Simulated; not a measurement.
# BSc2Ge2, a composed functional: a self-consistent calculation at fixed positions

Program: an electronic-structure code (development build), plane waves with its own PAW datasets. The cell is a known structure type with other elements put in, at an estimated volume. It was generated, and needn't be a real material.

## Input

Lengths are in Å, energies in eV and positions fractional. Keys for the starting density, mixing and convergence are left out.

```yaml
crystal:
  lattice:
    - [0.0, 3.704592, 0.0]
    - [3.704592, 0.0, 0.0]
    - [1.852296, 1.852296, -5.944735]
  atoms:
    - { symbol: B, position: [0.0, 0.0, 0.0] }
    - { symbol: Sc, position: [0.34759, 0.34759, 0.30482] }
    - { symbol: Sc, position: [0.65241, 0.65241, 0.69518] }
    - { symbol: Ge, position: [0.13816, 0.13816, 0.72368] }
    - { symbol: Ge, position: [0.86184, 0.86184, 0.27632] }
kpoints:
  mp_grid: { grid: [5, 5, 3], shift: [0.0, 0.0, 0.0] }
magnetization:
  spin_polarized: false
scf:
  occupations: { method: cold, width: 0.055 }
  lower_state_search: "off"
hamiltonian:
  pseudopotentials: { kind: paw }
  xc: { exchange: r2scan, correlation: pbe }
basis:
  ecutwfc: 500
```

## Result

- Free energy: -13040.5768 eV per cell, -2608.1154 eV per atom (its zero depends on the PAW datasets)
- Energy extrapolated to zero smearing: -13040.5771 eV per cell
- Valence electrons: 53
- k-points at the start of the run: 24
- Spin: not polarised

Electrons near each atom are the smooth valence density's integral over a sphere (radii in Å: B 1.15, Sc 1.40, Ge 1.40). The spheres may overlap, only waves up to 11 Å⁻¹ are summed, and the values aren't ionic charges.

| Atom | Electrons |
|---|---|
| B 1 | 3.75 |
| Sc 2 | 9.70 |
| Sc 3 | 9.70 |
| Ge 4 | 14.12 |
| Ge 5 | 14.12 |

Long-wave Fourier components of the smooth valence density, as its integral over the cell times exp(-iG·r), in electrons:

| h k l | d, Å | Re | Im |
|---|---|---|---|
| 0 0 1 | 5.945 | -8.04 | 0.00 |
| 0 1 0 | 3.537 | 7.44 | 0.00 |
| 0 1 1 | 3.537 | 7.44 | 0.00 |
| 1 0 0 | 3.537 | 7.44 | 0.00 |
| 1 0 1 | 3.537 | 7.44 | 0.00 |
| 0 0 2 | 2.972 | -26.5 | 0.00 |
| 0 1 2 | 2.706 | -3.38 | 0.00 |
| 0 1 -1 | 2.706 | -3.38 | 0.00 |
| 1 0 2 | 2.706 | -3.38 | 0.00 |
| 1 0 -1 | 2.706 | -3.38 | 0.00 |
| 1 1 1 | 2.619 | 30.1 | 0.00 |
| 1 -1 0 | 2.619 | 30.1 | 0.00 |
| 1 1 0 | 2.397 | -5.35 | 0.00 |
| 1 1 2 | 2.397 | -5.34 | 0.00 |

This state isn't known to be the ground state.
